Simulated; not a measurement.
# Sb4Na4Ti4O2, PBE +U: a self-consistent calculation at fixed positions

Program: an electronic-structure code (development build), plane waves with its own PAW datasets. The cell matches entry 1521710 of the Crystallography Open Database, at 0.967 times its volume per atom.

## Input

Lengths are in Å, energies in eV and positions fractional. Keys for the starting density, mixing and convergence are left out.

```yaml
crystal:
  lattice:
    - [-4.10650769, 4.10650769, 16.37413876]
    - [2.05325384, -2.05325384, 8.18706938]
    - [2.05325384, 2.05325384, -8.18706938]
  atoms:
    - { symbol: Sb, position: [0.060745, 0.12149, 0.0] }
    - { symbol: Sb, position: [0.560745, 0.12149, 0.0] }
    - { symbol: Sb, position: [0.439255, 0.87851, 0.0] }
    - { symbol: Sb, position: [0.939255, 0.87851, 0.0] }
    - { symbol: Na, position: [0.1594, 0.3188, 0.0] }
    - { symbol: Na, position: [0.6594, 0.3188, 0.0] }
    - { symbol: Na, position: [0.3406, 0.6812, 0.0] }
    - { symbol: Na, position: [0.8406, 0.6812, 0.0] }
    - { symbol: Ti, position: [0.25, 0.0, 0.5] }
    - { symbol: Ti, position: [0.75, 0.0, 0.5] }
    - { symbol: Ti, position: [0.0, 0.5, 0.5] }
    - { symbol: Ti, position: [0.5, 0.5, 0.5] }
    - { symbol: O, position: [0.25, 0.5, 0.0] }
    - { symbol: O, position: [0.75, 0.5, 0.0] }
kpoints:
  mp_grid: { grid: [3, 5, 6], shift: [0.0, 0.5, 0.0] }
magnetization:
  spin_polarized: true
scf:
  occupations: { method: fermi_dirac }
hamiltonian:
  pseudopotentials: { kind: paw }
  xc: pbe
  hubbard:
    projectors: all-electron-ortho-atomic
    sites: [{ species: Ti, l: d, u_eff: 6.13 }]
basis:
  ecutwfc: 420
```

## Result

- Free energy: -43008.6631 eV per cell, -3072.0474 eV per atom (its zero depends on the PAW datasets)
- Energy extrapolated to zero smearing: -43008.5929 eV per cell
- Valence electrons: 156
- k-points at the start of the run: 46 (the crystal's symmetry wasn't imposed)
- Spin: collinear
- Total spin moment of the cell: about -1.8 μB

Electrons near each atom are the smooth valence density's integral over a sphere (radii in Å: Sb 1.40, Na 1.40, Ti 1.40, O 0.95). The spheres may overlap, only waves up to 11 Å⁻¹ are summed, and the values aren't ionic charges. The spin moments are the program's own, from other spheres that don't overlap.

| Atom | Electrons | Spin moment, μB |
|---|---|---|
| Sb 1 | 13.34 | 0.03 |
| Sb 2 | 13.35 | 0.06 |
| Sb 3 | 13.35 | 0.06 |
| Sb 4 | 13.34 | 0.03 |
| Na 5 | 8.32 | 0.01 |
| Na 6 | 8.32 | 0.01 |
| Na 7 | 8.32 | 0.01 |
| Na 8 | 8.32 | 0.01 |
| Ti 9 | 11.03 | -0.77 |
| Ti 10 | 11.03 | -0.77 |
| Ti 11 | 11.17 | 1.18 |
| Ti 12 | 11.13 | -1.08 |
| O 13 | 5.81 | 0.04 |
| O 14 | 5.81 | 0.04 |

Long-wave Fourier components of the smooth valence density, as its integral over the cell times exp(-iG·r), in electrons:

| h k l | d, Å | Re | Im |
|---|---|---|---|
| 2 1 -1 | 8.187 | 36.1 | 0.00 |
| 1 0 0 | 7.966 | 0.02 | 0.00 |
| 4 2 -2 | 4.093 | -3.25 | 0.00 |
| 3 2 -2 | 4.065 | 0.03 | 0.00 |
| 2 0 0 | 3.983 | 9.36 | 0.00 |
| 0 1 -1 | 3.983 | 9.36 | 0.00 |
| 2 0 -1 | 3.983 | 9.06 | 0.00 |
| 0 1 0 | 3.983 | 9.06 | 0.00 |
| 3 0 -1 | 3.481 | -0.02 | 0.00 |
| 1 1 0 | 3.481 | -0.02 | 0.00 |
| 5 2 -2 | 3.327 | 0.06 | 0.00 |
| 4 1 -1 | 3.281 | -7.96 | 0.00 |
| 2 2 -2 | 3.281 | -7.96 | 0.00 |
| 4 1 -2 | 3.281 | -8.22 | 0.00 |

This state isn't known to be the ground state.
